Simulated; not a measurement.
# Sc2Sb, PBE: a self-consistent calculation at fixed positions

Program: an electronic-structure code (development build), plane waves with its own PAW datasets. The cell is a crystal's, with a point defect. It was generated, and needn't be a real material.

## Input

Lengths are in Å, energies in eV and positions fractional. Keys for the starting density, mixing and convergence are left out.

```yaml
crystal:
  lattice:
    - [3.581255, 0.004275, 0.006643]
    - [0.004275, 3.531251, 0.005065]
    - [0.010969, 0.008364, 5.8241]
  atoms:
    - { symbol: Sc, position: [0.954739, 0.981563, 0.035527] }
    - { symbol: Sc, position: [0.024533, 0.960149, 0.476086] }
    - { symbol: Sb, position: [0.535228, 0.455058, 0.261202] }
kpoints:
  mp_grid: { grid: [5, 5, 3], shift: [0.5, 0.0, 0.5] }
magnetization:
  spin_polarized: false
scf:
  occupations: { method: fermi_dirac, width: 0.0112 }
  lower_state_search: "off"
hamiltonian:
  pseudopotentials: { kind: paw }
  xc: pbe
basis:
  ecutwfc: 420
```

## Result

- Free energy: -10755.6039 eV per cell, -3585.2013 eV per atom (its zero depends on the PAW datasets)
- Energy extrapolated to zero smearing: -10755.6030 eV per cell
- Valence electrons: 37
- k-points at the start of the run: 38
- Spin: not polarised

Electrons near each atom are the smooth valence density's integral over a sphere (radii in Å: Sc 1.40, Sb 1.40). The spheres may overlap, only waves up to 11 Å⁻¹ are summed, and the values aren't ionic charges.

| Atom | Electrons |
|---|---|
| Sc 1 | 9.79 |
| Sc 2 | 9.77 |
| Sb 3 | 13.59 |

Long-wave Fourier components of the smooth valence density, as the integral over the cell of the density times exp(-iG·r), in electrons:

| h k l | d, Å | Re | Im |
|---|---|---|---|
| 0 0 1 | 5.824 | -1.03 | -16.2 |
| 1 0 0 | 3.581 | 4.17 | 3.21 |
| 0 1 0 | 3.531 | 4.38 | -0.22 |
| 1 0 1 | 3.056 | 2.64 | 9.02 |
| 1 0 -1 | 3.046 | -1.93 | -3.72 |
| 0 1 1 | 3.023 | -1.42 | 5.45 |
| 0 1 -1 | 3.016 | 2.74 | -6.80 |
| 0 0 2 | 2.912 | 2.59 | 0.41 |
| 1 1 0 | 2.518 | 18.1 | 3.13 |
| 1 -1 0 | 2.511 | 17.0 | -4.89 |
| 1 1 1 | 2.315 | 0.01 | -7.21 |
| 1 1 -1 | 2.307 | -1.81 | 9.91 |
| 1 -1 1 | 2.307 | -3.56 | -4.78 |
| 1 -1 -1 | 2.306 | 3.22 | 10.6 |

This state isn't known to be the ground state.
